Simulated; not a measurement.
# As2HgMn2, a composed functional: a self-consistent calculation at fixed positions

Program: an electronic-structure code (development build), plane waves with its own PAW datasets. The cell is a known structure type with other elements put in, at an estimated volume. It was generated, and needn't be a real material.

## Input

Lengths are in Å, energies in eV and positions fractional. Keys for the starting density, mixing and convergence are left out.

```yaml
crystal:
  lattice:
    - [2.109395, 3.653579, 0.0]
    - [-2.109395, 3.653579, 0.0]
    - [0.0, 0.0, 7.110044]
  atoms:
    - { symbol: As, position: [0.3333, 0.3334, 0.26] }
    - { symbol: As, position: [0.6667, 0.6666, 0.74] }
    - { symbol: Hg, position: [0.0, 0.0, 0.0] }
    - { symbol: Mn, position: [0.3333, 0.3334, 0.62], spin: 4.5 }
    - { symbol: Mn, position: [0.6667, 0.6666, 0.38], spin: -4.5 }
kpoints:
  mp_grid: { grid: [3, 3, 2], shift: [0, 0, 0] }
magnetization:
  spin_polarized: true
scf:
  occupations: { method: fermi_dirac, width: 0.043 }
hamiltonian:
  pseudopotentials: { kind: paw }
  xc:
    exchange: hjs_pbesol
    correlation: pbesol
    exx: { coeff: 0.242, omega: 0.178 }
basis:
  ecutwfc: 420
```

## Result

The hybrid ran on the mesh above. Its free energy and density were then corrected to a 5×5×3 mesh, by adding the change that a PBEsol run showed between the two meshes.

- Free energy: -31112.2656 eV per cell, -6222.4531 eV per atom (its zero depends on the PAW datasets)
- Valence electrons: 80
- k-points at the start of the run: 8
- Spin: collinear
- Total spin moment of the cell: about 0.0 μB

Electrons near each atom are the smooth valence density's integral over a sphere (radii in Å: As 1.40, Hg 1.40, Mn 1.40). The spheres may overlap, only waves up to 11 Å⁻¹ are summed, and the values aren't ionic charges. The spin moments are the program's own, from other spheres that don't overlap.

| Atom | Electrons | Spin moment, μB |
|---|---|---|
| As 1 | 14.16 | 0.08 |
| As 2 | 14.16 | -0.08 |
| Hg 3 | 18.44 | 0.00 |
| Mn 4 | 14.09 | 4.20 |
| Mn 5 | 14.09 | -4.20 |

Long-wave Fourier components of the smooth valence density, as its integral over the cell times exp(-iG·r), in electrons:

| h k l | d, Å | Re | Im |
|---|---|---|---|
| 0 0 1 | 7.110 | -3.67 | 0.00 |
| 0 1 0 | 3.654 | -8.37 | 0.00 |
| 1 1 0 | 3.654 | -8.34 | 0.00 |
| 1 0 0 | 3.654 | -8.34 | 0.00 |
| 0 0 2 | 3.555 | -6.49 | 0.00 |
| 0 1 1 | 3.250 | 16.3 | 0.00 |
| 0 1 -1 | 3.250 | 27.4 | 0.00 |
| 1 1 1 | 3.250 | 27.4 | 0.00 |
| 1 1 -1 | 3.250 | 16.3 | 0.00 |
| 1 0 1 | 3.250 | 16.3 | 0.00 |
| 1 0 -1 | 3.250 | 27.4 | 0.00 |
| 0 1 2 | 2.548 | 4.96 | 0.00 |
| 0 1 -2 | 2.548 | 32.9 | 0.00 |
| 1 0 2 | 2.548 | 4.95 | 0.00 |

This state isn't known to be the ground state.
